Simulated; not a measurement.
# Li4Mn2Si2O8, r2SCAN: a self-consistent calculation at fixed positions

Program: an electronic-structure code (development build), plane waves with its own PAW datasets. The cell matches entry 2236685 of the Crystallography Open Database, at 1.031 times its volume per atom.

## Input

Lengths are in Å, energies in eV and positions fractional. Keys for the starting density, mixing and convergence are left out.

```yaml
crystal:
  lattice:
    - [6.37759, 0.0, 0.0]
    - [0.0, 5.42236, 0.0]
    - [0.0, 0.0, 5.019095]
  atoms:
    - { symbol: Li, position: [0.7503, 0.8312, 0.995] }
    - { symbol: Li, position: [0.7497, 0.1688, 0.495] }
    - { symbol: Li, position: [0.2497, 0.8312, 0.995] }
    - { symbol: Li, position: [0.2503, 0.1688, 0.495] }
    - { symbol: Mn, position: [0.5, 0.33172, 0.9968] }
    - { symbol: Mn, position: [0.0, 0.66828, 0.4968] }
    - { symbol: Si, position: [0.0, 0.3209, 0.9851] }
    - { symbol: Si, position: [0.5, 0.6791, 0.4851] }
    - { symbol: O, position: [0.5, 0.6868, 0.1569] }
    - { symbol: O, position: [0.0, 0.3132, 0.6569] }
    - { symbol: O, position: [0.5, 0.3867, 0.5804] }
    - { symbol: O, position: [0.0, 0.6133, 0.0804] }
    - { symbol: O, position: [0.7887, 0.1799, 0.0979] }
    - { symbol: O, position: [0.7113, 0.8201, 0.5979] }
    - { symbol: O, position: [0.2113, 0.1799, 0.0979] }
    - { symbol: O, position: [0.2887, 0.8201, 0.5979] }
kpoints:
  mp_grid: { grid: [3, 4, 4], shift: [0.5, 0.5, 0.0] }
magnetization:
  spin_polarized: false
scf:
  occupations: { method: fermi_dirac }
  lower_state_search: "off"
hamiltonian:
  pseudopotentials: { kind: paw }
  xc: r2scan
basis:
  ecutwfc: 500
```

## Result

- Free energy: -14466.7439 eV per cell, -904.1715 eV per atom (its zero depends on the PAW datasets)
- Energy extrapolated to zero smearing: -14466.6205 eV per cell
- Valence electrons: 98
- k-points at the start of the run: 12
- Spin: not polarised

Electrons near each atom are the smooth valence density's integral over a sphere (radii in Å: Li 1.40, Mn 1.40, Si 1.40, O 0.95). The spheres may overlap, only waves up to 11 Å⁻¹ are summed, and the values aren't ionic charges.

| Atom | Electrons |
|---|---|
| Li 1 | 3.51 |
| Li 2 | 3.51 |
| Li 3 | 3.51 |
| Li 4 | 3.51 |
| Mn 5 | 14.31 |
| Mn 6 | 14.31 |
| Si 7 | 6.92 |
| Si 8 | 6.92 |
| O 9 | 5.85 |
| O 10 | 5.85 |
| O 11 | 5.82 |
| O 12 | 5.82 |
| O 13 | 5.84 |
| O 14 | 5.84 |
| O 15 | 5.84 |
| O 16 | 5.84 |

Long-wave Fourier components of the smooth valence density, as its integral over the cell times exp(-iG·r), in electrons:

| h k l | d, Å | Re | Im |
|---|---|---|---|
| 0 1 0 | 5.422 | -13.6 | 0.00 |
| 1 1 0 | 4.131 | 0.00 | 10.2 |
| 1 -1 0 | 4.131 | 0.00 | -10.2 |
| 1 0 1 | 3.944 | -12.8 | 0.57 |
| 1 0 -1 | 3.944 | -12.8 | -0.57 |
| 0 1 1 | 3.683 | 0.89 | -19.3 |
| 0 1 -1 | 3.683 | -0.89 | -19.3 |
| 1 1 1 | 3.190 | 7.01 | -0.54 |
| 1 1 -1 | 3.190 | 7.01 | 0.54 |
| 1 -1 1 | 3.190 | 7.01 | -0.54 |
| 1 -1 -1 | 3.190 | 7.01 | 0.54 |
| 2 0 0 | 3.189 | 17.8 | 0.00 |
| 2 1 0 | 2.749 | -30.2 | 0.00 |
| 2 -1 0 | 2.749 | -30.2 | 0.00 |

This state isn't known to be the ground state.
